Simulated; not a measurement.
# KNi2In9, PBE: a self-consistent calculation at fixed positions

Program: an electronic-structure code (development build), plane waves with its own PAW datasets. The cell is strained, with displaced atoms. It was generated, and needn't be a real material.

## Input

Lengths are in Å, energies in eV and positions fractional. Keys for the starting density, mixing and convergence are left out.

```yaml
crystal:
  lattice:
    - [4.518519, 7.805437, 0.180463]
    - [-4.550999, 7.824189, 0.472666]
    - [-0.140858, 0.181776, 4.439602]
  atoms:
    - { symbol: K, position: [0.035381, 0.982488, 0.005638] }
    - { symbol: Ni, position: [0.361702, 0.307426, 0.982723] }
    - { symbol: Ni, position: [0.673015, 0.678675, 0.958358] }
    - { symbol: In, position: [0.188589, 0.193865, 0.530864] }
    - { symbol: In, position: [0.776712, 0.42602, 0.46554] }
    - { symbol: In, position: [0.561877, 0.206637, 0.512011] }
    - { symbol: In, position: [0.788347, 0.783951, 0.47735] }
    - { symbol: In, position: [0.208828, 0.574894, 0.468884] }
    - { symbol: In, position: [0.454996, 0.785182, 0.488254] }
    - { symbol: In, position: [0.99518, 0.503182, 0.022972] }
    - { symbol: In, position: [0.489272, 0.479512, 0.931551] }
    - { symbol: In, position: [0.510689, 0.979686, 0.000457] }
kpoints:
  mp_grid: { grid: [3, 3, 4], shift: [0.0, 0.5, 0.0] }
magnetization:
  spin_polarized: false
scf:
  occupations: { method: cold, width: 0.0115 }
  lower_state_search: "off"
hamiltonian:
  pseudopotentials: { kind: paw }
  xc: pbe
basis:
  ecutwfc: 420
```

## Result

- Free energy: -63597.9574 eV per cell, -5299.8298 eV per atom (its zero depends on the PAW datasets)
- Energy extrapolated to zero smearing: -63597.9573 eV per cell
- Valence electrons: 162
- k-points at the start of the run: 19
- Spin: not polarised

Electrons near each atom are the smooth valence density's integral over a sphere (radii in Å: K 1.40, Ni 1.38, In 1.40). The spheres may overlap, only waves up to 11 Å⁻¹ are summed, and the values aren't ionic charges.

| Atom | Electrons |
|---|---|
| K 1 | 7.81 |
| Ni 2 | 17.63 |
| Ni 3 | 17.69 |
| In 4 | 11.37 |
| In 5 | 11.41 |
| In 6 | 11.44 |
| In 7 | 11.47 |
| In 8 | 11.39 |
| In 9 | 11.48 |
| In 10 | 11.47 |
| In 11 | 11.52 |
| In 12 | 11.61 |

Long-wave Fourier components of the smooth valence density, as its integral over the cell times exp(-iG·r), in electrons:

| h k l | d, Å | Re | Im |
|---|---|---|---|
| 0 1 0 | 7.831 | -26.1 | 1.17 |
| 1 0 0 | 7.830 | -33.1 | 2.61 |
| 1 1 0 | 7.795 | -34.0 | -0.77 |
| 1 -1 0 | 4.528 | 23.6 | -5.77 |
| 1 2 0 | 4.508 | 20.0 | -9.58 |
| 2 1 0 | 4.507 | 24.0 | -11.7 |
| 0 0 1 | 4.421 | 7.53 | 4.67 |
| 0 1 1 | 4.020 | -4.57 | -1.86 |
| 1 1 1 | 3.990 | -10.3 | 4.32 |
| 0 2 0 | 3.916 | -8.70 | 0.75 |
| 2 0 0 | 3.915 | 4.58 | -4.77 |
| 2 2 0 | 3.897 | -7.28 | 6.56 |
| 1 0 -1 | 3.873 | -11.8 | 7.53 |
| 1 0 1 | 3.828 | -10.5 | -9.60 |

This state isn't known to be the ground state.
